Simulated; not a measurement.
# IrF6K, LDA: a self-consistent calculation at fixed positions

Program: an electronic-structure code (development build), plane waves with its own PAW datasets. The cell is a known structure type with other elements put in, at an estimated volume. It was generated, and needn't be a real material.

## Input

Lengths are in Å, energies in eV and positions fractional. Keys for the starting density, mixing and convergence are left out.

```yaml
crystal:
  lattice:
    - [3.7525725, 2.16655347, 2.4631873]
    - [-3.7525725, 2.16655347, 2.4631873]
    - [0.0, -4.33309678, 2.4631873]
  atoms:
    - { symbol: Ir, position: [0.0, 0.0, 0.0] }
    - { symbol: F, position: [0.2369, 0.3236, 0.9315] }
    - { symbol: F, position: [0.9315, 0.2369, 0.3236] }
    - { symbol: F, position: [0.3236, 0.9315, 0.2369] }
    - { symbol: F, position: [0.7631, 0.6764, 0.0685] }
    - { symbol: F, position: [0.0685, 0.7631, 0.6764] }
    - { symbol: F, position: [0.6764, 0.0685, 0.7631] }
    - { symbol: K, position: [0.5, 0.5001, 0.5] }
kpoints:
  mp_grid: { grid: [4, 4, 4], shift: [0.0, 0.0, 0.0] }
magnetization:
  spin_polarized: false
scf:
  occupations: { method: fermi_dirac, width: 0.0151 }
  lower_state_search: "off"
hamiltonian:
  pseudopotentials: { kind: paw }
  xc: lda
basis:
  ecutwfc: 420
```

## Result

- Free energy: -17919.7147 eV per cell, -2239.9643 eV per atom (its zero depends on the PAW datasets)
- Energy extrapolated to zero smearing: -17919.7053 eV per cell
- Valence electrons: 68
- k-points at the start of the run: 36
- Spin: not polarised

Electrons near each atom are the smooth valence density's integral over a sphere (radii in Å: Ir 1.40, F 0.96, K 1.40). The spheres may overlap, only waves up to 11 Å⁻¹ are summed, and the values aren't ionic charges.

| Atom | Electrons |
|---|---|
| Ir 1 | 16.22 |
| F 2 | 6.62 |
| F 3 | 6.62 |
| F 4 | 6.62 |
| F 5 | 6.62 |
| F 6 | 6.62 |
| F 7 | 6.62 |
| K 8 | 7.79 |

Long-wave Fourier components of the smooth valence density, as its integral over the cell times exp(-iG·r), in electrons:

| h k l | d, Å | Re | Im |
|---|---|---|---|
| 1 0 0 | 4.880 | 13.3 | 0.00 |
| 0 1 0 | 4.880 | 13.3 | 0.00 |
| 0 0 1 | 4.880 | 13.3 | 0.00 |
| 0 1 -1 | 3.753 | 14.2 | 0.00 |
| 1 0 -1 | 3.753 | 14.2 | 0.00 |
| 1 -1 0 | 3.753 | 14.2 | 0.00 |
| 1 1 0 | 3.212 | 10.3 | 0.00 |
| 1 0 1 | 3.212 | 10.3 | 0.00 |
| 0 1 1 | 3.212 | 10.3 | 0.00 |
| 1 1 -1 | 2.975 | 13.8 | 0.00 |
| 1 -1 1 | 2.975 | 13.8 | 0.00 |
| 1 -1 -1 | 2.975 | 13.8 | 0.00 |
| 1 1 1 | 2.463 | -24.8 | 0.00 |
| 2 0 0 | 2.440 | 2.84 | 0.00 |

This state isn't known to be the ground state.
